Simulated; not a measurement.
# O3SrMn, r2SCAN: a self-consistent calculation at fixed positions

Program: an electronic-structure code (development build), plane waves with its own PAW datasets. The cell is a known structure type with other elements put in, then strained and with its atoms displaced. It was generated, and needn't be a real material.

## Input

Lengths are in Å, energies in eV and positions fractional. Keys for the starting density, mixing and convergence are left out.

```yaml
crystal:
  lattice:
    - [4.012521, -0.013892, -0.169181]
    - [-0.013892, 4.05049, 0.084788]
    - [-0.169181, 0.084788, 3.880316]
  atoms:
    - { symbol: O, position: [0.507167, 0.006198, 0.005786] }
    - { symbol: O, position: [0.007721, 0.50597, 0.999716] }
    - { symbol: O, position: [0.007513, 0.999084, 0.507991] }
    - { symbol: Sr, position: [0.494338, 0.498468, 0.488557] }
    - { symbol: Mn, position: [0.99629, 0.9846, 0.001741] }
kpoints:
  mp_grid: { grid: [5, 5, 5], shift: [0.5, 0.0, 0.0] }
magnetization:
  spin_polarized: true
scf:
  occupations: { method: cold, width: 0.0155 }
hamiltonian:
  pseudopotentials: { kind: paw }
  xc: r2scan
basis:
  ecutwfc: 500
```

## Result

- Free energy: -9169.2334 eV per cell, -1833.8467 eV per atom (its zero depends on the PAW datasets)
- Energy extrapolated to zero smearing: -9169.2334 eV per cell
- Valence electrons: 43
- k-points at the start of the run: 63
- Spin: collinear
- Total spin moment of the cell: about 3.2 μB

Electrons near each atom are the smooth valence density's integral over a sphere (radii in Å: O 0.95, Sr 1.40, Mn 1.40). The spheres may overlap, only waves up to 11 Å⁻¹ are summed, and the values aren't ionic charges. The spin moments are the program's own, from other spheres that don't overlap.

| Atom | Electrons | Spin moment, μB |
|---|---|---|
| O 1 | 5.64 | 0.02 |
| O 2 | 5.66 | -0.01 |
| O 3 | 5.68 | 0.07 |
| Sr 4 | 8.00 | 0.00 |
| Mn 5 | 14.97 | 2.70 |

Long-wave Fourier components of the smooth valence density, as its integral over the cell times exp(-iG·r), in electrons:

| h k l | d, Å | Re | Im |
|---|---|---|---|
| 0 1 0 | 4.048 | 10.6 | 1.11 |
| 1 0 0 | 4.001 | 10.7 | -0.21 |
| 0 0 1 | 3.867 | 10.7 | -0.47 |
| 1 0 -1 | 2.908 | 9.95 | -0.01 |
| 0 1 1 | 2.857 | 9.75 | 1.25 |
| 1 -1 0 | 2.852 | 9.75 | -0.78 |
| 1 1 0 | 2.840 | 9.71 | 1.97 |
| 0 1 -1 | 2.739 | 9.38 | 0.71 |
| 1 0 1 | 2.669 | 9.23 | 1.11 |
| 1 -1 -1 | 2.401 | -5.97 | -0.46 |
| 1 1 -1 | 2.323 | -5.63 | 1.69 |
| 1 1 1 | 2.256 | -5.22 | 1.63 |
| 1 -1 1 | 2.202 | -4.96 | -0.44 |
| 0 2 0 | 2.024 | 18.9 | 1.06 |

This state isn't known to be the ground state.
